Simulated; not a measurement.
# Ga4Au4Ca4, r2SCAN with spin-orbit coupling: a self-consistent calculation at fixed positions

Program: an electronic-structure code (development build), plane waves with its own PAW datasets. The cell matches entry 1510615 of the Crystallography Open Database, at 0.972 times its volume per atom.

## Input

Lengths are in Å, energies in eV and positions fractional. Keys for the starting density, mixing and convergence are left out.

```yaml
crystal:
  lattice:
    - [7.213875, 0.0, 0.0]
    - [0.0, 4.499508, 0.0]
    - [0.0, 0.0, 7.660655]
  atoms:
    - { symbol: Ga, position: [0.1807, 0.25, 0.0792] }
    - { symbol: Ga, position: [0.3193, 0.75, 0.5792] }
    - { symbol: Ga, position: [0.6807, 0.25, 0.4208] }
    - { symbol: Ga, position: [0.8193, 0.75, 0.9208] }
    - { symbol: Au, position: [0.2947, 0.25, 0.4063] }
    - { symbol: Au, position: [0.2053, 0.75, 0.9063] }
    - { symbol: Au, position: [0.7947, 0.25, 0.0937] }
    - { symbol: Au, position: [0.7053, 0.75, 0.5937] }
    - { symbol: Ca, position: [0.0062, 0.25, 0.6994] }
    - { symbol: Ca, position: [0.4938, 0.75, 0.1994] }
    - { symbol: Ca, position: [0.5062, 0.25, 0.8006] }
    - { symbol: Ca, position: [0.9938, 0.75, 0.3006] }
kpoints:
  mp_grid: { grid: [3, 4, 3], shift: [0.0, 0.0, 0.0] }
magnetization:
  noncollinear: true
  spin_orbit: true
scf:
  occupations: { method: gaussian, width: 0.1606 }
hamiltonian:
  pseudopotentials: { kind: paw_fr }
  xc: r2scan
basis:
  ecutwfc: 500
```

## Result

- Free energy: -74999.1756 eV per cell, -6249.9313 eV per atom (its zero depends on the PAW datasets)
- Energy extrapolated to zero smearing: -74999.1349 eV per cell
- Valence electrons: 168
- k-points at the start of the run: 12
- Spin: spinor wavefunctions, with every site's spin moment under 0.01 μB

Electrons near each atom are the smooth valence density's integral over a sphere (radii in Å: Ga 1.40, Au 1.40, Ca 1.40). The spheres may overlap, only waves up to 11 Å⁻¹ are summed, and the values aren't ionic charges.

| Atom | Electrons |
|---|---|
| Ga 1 | 12.12 |
| Ga 2 | 12.12 |
| Ga 3 | 12.12 |
| Ga 4 | 12.12 |
| Au 5 | 18.00 |
| Au 6 | 18.00 |
| Au 7 | 18.00 |
| Au 8 | 18.00 |
| Ca 9 | 8.49 |
| Ca 10 | 8.49 |
| Ca 11 | 8.49 |
| Ca 12 | 8.49 |

Long-wave Fourier components of the smooth valence density, as its integral over the cell times exp(-iG·r), in electrons:

| h k l | d, Å | Re | Im |
|---|---|---|---|
| 1 0 1 | 5.252 | 21.8 | 0.00 |
| 1 0 -1 | 5.252 | 21.8 | 0.00 |
| 0 1 1 | 3.880 | -25.4 | 0.00 |
| 0 1 -1 | 3.880 | 25.4 | 0.00 |
| 0 0 2 | 3.830 | 22.1 | 0.00 |
| 2 0 0 | 3.607 | -46.0 | 0.00 |
| 1 1 1 | 3.417 | 10.9 | 0.00 |
| 1 1 -1 | 3.417 | 10.9 | 0.00 |
| 1 -1 1 | 3.417 | -10.9 | 0.00 |
| 1 -1 -1 | 3.417 | -10.9 | 0.00 |
| 1 0 2 | 3.383 | 15.9 | 0.00 |
| 1 0 -2 | 3.383 | -15.9 | 0.00 |
| 2 0 1 | 3.263 | 2.72 | 0.00 |
| 2 0 -1 | 3.263 | -2.72 | 0.00 |

This state isn't known to be the ground state.
